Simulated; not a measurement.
# Ir4B4Y2, LDA with spin-orbit coupling: a self-consistent calculation at fixed positions

Program: an electronic-structure code (development build), plane waves with its own PAW datasets. The cell matches entry 1510721 of the Crystallography Open Database, at 1.049 times its volume per atom.

## Input

Lengths are in Å, energies in eV and positions fractional. Keys for the starting density, mixing and convergence are left out.

```yaml
crystal:
  lattice:
    - [0.0, 4.698009, 2.92184]
    - [0.0, -4.698009, 2.92184]
    - [5.503281, 0.0, -2.92184]
  atoms:
    - { symbol: Ir, position: [0.74763, 0.49763, 0.99526] }
    - { symbol: Ir, position: [0.00237, 0.75237, 0.50474] }
    - { symbol: Ir, position: [0.25237, 0.50237, 0.00474] }
    - { symbol: Ir, position: [0.99763, 0.24763, 0.49526] }
    - { symbol: B, position: [0.696, 0.804, 0.25] }
    - { symbol: B, position: [0.054, 0.446, 0.25] }
    - { symbol: B, position: [0.304, 0.196, 0.75] }
    - { symbol: B, position: [0.946, 0.554, 0.75] }
    - { symbol: "Y", position: [0.375, 0.125, 0.25] }
    - { symbol: "Y", position: [0.625, 0.875, 0.75] }
kpoints:
  mp_grid: { grid: [4, 4, 3], shift: [0.5, 0.5, 0.5] }
magnetization:
  noncollinear: true
  spin_orbit: true
scf:
  occupations: { method: fermi_dirac, width: 0.0201 }
hamiltonian:
  pseudopotentials: { kind: paw_fr }
  xc: lda
basis:
  ecutwfc: 420
```

## Result

- Free energy: -54874.4816 eV per cell, -5487.4482 eV per atom (its zero depends on the PAW datasets)
- Energy extrapolated to zero smearing: -54874.4769 eV per cell
- Valence electrons: 102
- k-points at the start of the run: 16
- Spin: spinor wavefunctions, with every site's spin moment under 0.01 μB

Electrons near each atom are the smooth valence density's integral over a sphere (radii in Å: Ir 1.40, B 1.15, Y 1.40). The spheres may overlap, only waves up to 11 Å⁻¹ are summed, and the values aren't ionic charges.

| Atom | Electrons |
|---|---|
| Ir 1 | 16.39 |
| Ir 2 | 16.39 |
| Ir 3 | 16.39 |
| Ir 4 | 16.39 |
| B 5 | 3.09 |
| B 6 | 3.09 |
| B 7 | 3.09 |
| B 8 | 3.09 |
| Y 9 | 8.79 |
| Y 10 | 8.79 |

Long-wave Fourier components of the smooth valence density, as its integral over the cell times exp(-iG·r), in electrons:

| h k l | d, Å | Re | Im |
|---|---|---|---|
| 0 1 0 | 4.524 | -18.1 | 0.00 |
| 0 1 -1 | 4.524 | -18.1 | 0.00 |
| 1 0 0 | 4.524 | 18.1 | 0.00 |
| 1 0 -1 | 4.524 | -18.1 | 0.00 |
| 1 -1 1 | 3.573 | -6.63 | 0.00 |
| 1 -1 -1 | 3.573 | 6.63 | 0.00 |
| 0 1 1 | 2.950 | -26.1 | 0.00 |
| 0 1 -2 | 2.950 | -26.1 | 0.00 |
| 1 0 1 | 2.950 | -26.1 | 0.00 |
| 1 0 -2 | 2.950 | 26.1 | 0.00 |
| 0 0 2 | 2.752 | 21.9 | 0.00 |
| 1 -2 0 | 2.678 | -7.96 | 0.00 |
| 1 -2 1 | 2.678 | 7.96 | 0.00 |
| 2 -1 0 | 2.678 | 7.96 | 0.00 |

This state isn't known to be the ground state.
